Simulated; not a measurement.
# Te2Sn2Pr2, PBE: a self-consistent calculation at fixed positions

Program: an electronic-structure code (development build), plane waves with its own PAW datasets. The cell is disordered. It was generated, and needn't be a real material.

## Input

Lengths are in Å, energies in eV and positions fractional. Keys for the starting density, mixing and convergence are left out.

```yaml
crystal:
  lattice:
    - [6.505072, 1.346448, -0.162057]
    - [0.29907, 5.928491, 0.703189]
    - [1.124658, 0.899977, 5.264133]
  atoms:
    - { symbol: Te, position: [0.933223, 0.741143, 0.064566] }
    - { symbol: Te, position: [0.932861, 0.346958, 0.744681] }
    - { symbol: Sn, position: [0.071183, 0.222838, 0.250631] }
    - { symbol: Sn, position: [0.183172, 0.713624, 0.512418] }
    - { symbol: Pr, position: [0.410617, 0.880205, 0.901979] }
    - { symbol: Pr, position: [0.565259, 0.249748, 0.253631] }
kpoints:
  mp_grid: { grid: [3, 3, 4], shift: [0.0, 0.5, 0.5] }
magnetization:
  spin_polarized: false
scf:
  occupations: { method: fermi_dirac }
  lower_state_search: "off"
hamiltonian:
  pseudopotentials: { kind: paw }
  xc: pbe
basis:
  ecutwfc: 420
```

## Result

- Free energy: -39876.6880 eV per cell, -6646.1147 eV per atom (its zero depends on the PAW datasets)
- Energy extrapolated to zero smearing: -39876.1332 eV per cell
- Valence electrons: 86
- k-points at the start of the run: 18
- Spin: not polarised

Electrons near each atom are the smooth valence density's integral over a sphere (radii in Å: Te 1.40, Sn 1.40, Pr 1.40). The spheres may overlap, only waves up to 11 Å⁻¹ are summed, and the values aren't ionic charges.

| Atom | Electrons |
|---|---|
| Te 1 | 14.08 |
| Te 2 | 14.12 |
| Sn 3 | 12.34 |
| Sn 4 | 12.21 |
| Pr 5 | 10.41 |
| Pr 6 | 10.40 |

Long-wave Fourier components of the smooth valence density, as its integral over the cell times exp(-iG·r), in electrons:

| h k l | d, Å | Re | Im |
|---|---|---|---|
| 1 0 0 | 6.365 | 23.0 | -6.39 |
| 0 1 0 | 5.611 | -1.92 | -0.85 |
| 0 0 1 | 5.167 | 7.66 | -6.60 |
| 1 1 0 | 4.698 | -1.03 | -5.53 |
| 0 1 1 | 4.381 | -1.12 | 0.93 |
| 1 0 1 | 4.347 | -1.03 | 11.3 |
| 1 1 1 | 4.210 | 2.49 | -3.52 |
| 1 -1 0 | 3.846 | -19.8 | -4.03 |
| 1 0 -1 | 3.744 | 1.31 | 8.65 |
| 0 1 -1 | 3.403 | 11.7 | 9.54 |
| 1 -1 -1 | 3.208 | 14.9 | 10.5 |
| 2 0 0 | 3.182 | 19.3 | 2.99 |
| 2 1 0 | 3.040 | -9.27 | -11.8 |
| 1 1 -1 | 3.028 | -24.3 | -1.07 |

This state isn't known to be the ground state.
